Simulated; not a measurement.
# AuCrS2Sc6Hg2Fe, r2SCAN: a self-consistent calculation at fixed positions

Program: an electronic-structure code (development build), plane waves with its own PAW datasets. The cell is a stack of two films. It was generated, and needn't be a real material.

## Input

Lengths are in Å, energies in eV and positions fractional. Keys for the starting density, mixing and convergence are left out.

```yaml
crystal:
  lattice:
    - [7.671588, -0.078774, 0.102109]
    - [-0.038909, 3.715012, 0.004501]
    - [0.144983, 0.012939, 10.516089]
  atoms:
    - { symbol: Au, position: [0.905921, 0.172018, 0.13624] }
    - { symbol: Cr, position: [0.427343, 0.674502, 0.127577] }
    - { symbol: S, position: [0.203728, 0.235078, 0.072266] }
    - { symbol: S, position: [0.635776, 0.20291, 0.178229] }
    - { symbol: Sc, position: [0.797495, 0.161236, 0.544928] }
    - { symbol: Sc, position: [0.269417, 0.239122, 0.873528] }
    - { symbol: Sc, position: [0.1104, 0.167698, 0.355129] }
    - { symbol: Hg, position: [0.396681, 0.130591, 0.599464] }
    - { symbol: Hg, position: [0.880092, 0.122749, 0.817027] }
    - { symbol: Sc, position: [0.584302, 0.654098, 0.810367] }
    - { symbol: Sc, position: [0.049617, 0.615137, 0.603617] }
    - { symbol: Sc, position: [0.496279, 0.695875, 0.373732] }
    - { symbol: Fe, position: [0.890962, 0.667836, 0.385972] }
kpoints:
  mp_grid: { grid: [3, 5, 2], shift: [0.0, 0.0, 0.0] }
magnetization:
  spin_polarized: false
scf:
  occupations: { method: fermi_dirac, width: 0.0322 }
  lower_state_search: "off"
hamiltonian:
  pseudopotentials: { kind: paw }
  xc: r2scan
basis:
  ecutwfc: 500
```

## Result

- Free energy: -63341.1690 eV per cell, -4872.3976 eV per atom (its zero depends on the PAW datasets)
- Energy extrapolated to zero smearing: -63341.1375 eV per cell
- Valence electrons: 167
- k-points at the start of the run: 16
- Spin: not polarised

Electrons near each atom are the smooth valence density's integral over a sphere (radii in Å: Au 1.40, Cr 1.40, S 1.32, Sc 1.40, Hg 1.40, Fe 1.40). The spheres may overlap, only waves up to 11 Å⁻¹ are summed, and the values aren't ionic charges.

| Atom | Electrons |
|---|---|
| Au 1 | 18.10 |
| Cr 2 | 13.09 |
| S 3 | 5.64 |
| S 4 | 5.63 |
| Sc 5 | 9.67 |
| Sc 6 | 9.73 |
| Sc 7 | 9.56 |
| Hg 8 | 18.66 |
| Hg 9 | 18.67 |
| Sc 10 | 9.33 |
| Sc 11 | 9.53 |
| Sc 12 | 9.38 |
| Fe 13 | 15.74 |

Long-wave Fourier components of the smooth valence density, as its integral over the cell times exp(-iG·r), in electrons:

| h k l | d, Å | Re | Im |
|---|---|---|---|
| 0 0 1 | 10.513 | -11.4 | -1.79 |
| 1 0 0 | 7.668 | 11.8 | 9.01 |
| 1 0 1 | 6.277 | 0.10 | -6.29 |
| 1 0 -1 | 6.117 | -4.40 | 4.26 |
| 0 0 2 | 5.257 | -5.50 | -5.48 |
| 1 0 2 | 4.392 | -12.1 | 3.64 |
| 1 0 -2 | 4.282 | 9.52 | -23.3 |
| 2 0 0 | 3.834 | 21.2 | 45.9 |
| 0 1 0 | 3.714 | 13.0 | -21.4 |
| 2 0 1 | 3.634 | -9.21 | -12.9 |
| 2 0 -1 | 3.571 | -7.25 | 9.92 |
| 0 1 1 | 3.505 | 15.5 | -1.04 |
| 0 0 3 | 3.504 | -25.7 | -11.9 |
| 0 1 -1 | 3.499 | -12.7 | -21.1 |

This state isn't known to be the ground state.
